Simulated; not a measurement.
# S4Se4, LDA with spin-orbit coupling: a self-consistent calculation at fixed positions

Program: an electronic-structure code (development build), plane waves with its own PAW datasets. The cell is a known structure type with other elements put in, at an estimated volume. It was generated, and needn't be a real material.

## Input

Lengths are in Å, energies in eV and positions fractional. Keys for the starting density, mixing and convergence are left out.

```yaml
crystal:
  lattice:
    - [0.0, 3.505691, 0.0]
    - [6.447638, -1.752845, 0.0]
    - [-0.24254, 1.752845, -7.916499]
  atoms:
    - { symbol: S, position: [0.65374, 0.12497, 0.81749] }
    - { symbol: S, position: [0.34626, 0.87503, 0.18251] }
    - { symbol: Se, position: [0.92917, 0.69017, 0.83183] }
    - { symbol: Se, position: [0.07083, 0.30983, 0.16817] }
    - { symbol: S, position: [0.11073, 0.77307, 0.55161] }
    - { symbol: S, position: [0.88927, 0.22693, 0.44839] }
    - { symbol: Se, position: [0.30659, 0.42726, 0.81408] }
    - { symbol: Se, position: [0.69341, 0.57274, 0.18592] }
kpoints:
  mp_grid: { grid: [5, 3, 3], shift: [0.0, 0.5, 0.0] }
magnetization:
  noncollinear: true
  spin_orbit: true
scf:
  occupations: { method: fermi_dirac }
hamiltonian:
  pseudopotentials: { kind: paw_fr }
  xc: lda
basis:
  ecutwfc: 420
```

## Result

- Free energy: -25007.4633 eV per cell, -3125.9329 eV per atom (its zero depends on the PAW datasets)
- Energy extrapolated to zero smearing: -25007.3355 eV per cell
- Valence electrons: 88
- k-points at the start of the run: 23
- Spin: spinor wavefunctions, with every site's spin moment under 0.01 μB

Electrons near each atom are the smooth valence density's integral over a sphere (radii in Å: S 1.32, Se 1.40). The spheres may overlap, only waves up to 11 Å⁻¹ are summed, and the values aren't ionic charges.

| Atom | Electrons |
|---|---|
| S 1 | 4.97 |
| S 2 | 4.97 |
| Se 3 | 15.02 |
| Se 4 | 15.02 |
| S 5 | 4.95 |
| S 6 | 4.95 |
| Se 7 | 14.95 |
| Se 8 | 14.95 |

Long-wave Fourier components of the smooth valence density, as its integral over the cell times exp(-iG·r), in electrons:

| h k l | d, Å | Re | Im |
|---|---|---|---|
| 0 0 1 | 7.917 | 20.6 | 0.00 |
| 0 1 0 | 6.445 | -27.9 | 0.00 |
| 0 1 -1 | 5.075 | -5.06 | 0.00 |
| 0 1 1 | 4.925 | -21.0 | 0.00 |
| 0 0 2 | 3.958 | -29.0 | 0.00 |
| 0 1 -2 | 3.420 | 20.8 | 0.00 |
| 0 1 2 | 3.328 | 12.2 | 0.00 |
| 1 0 0 | 3.314 | 13.7 | 0.00 |
| 1 -1 1 | 3.314 | 13.7 | 0.00 |
| 1 0 1 | 3.303 | 9.39 | 0.00 |
| 1 -1 0 | 3.303 | 9.39 | 0.00 |
| 0 2 0 | 3.222 | -7.94 | 0.00 |
| 0 2 -1 | 3.017 | 0.66 | 0.00 |
| 0 2 1 | 2.953 | 2.97 | 0.00 |

This state isn't known to be the ground state.
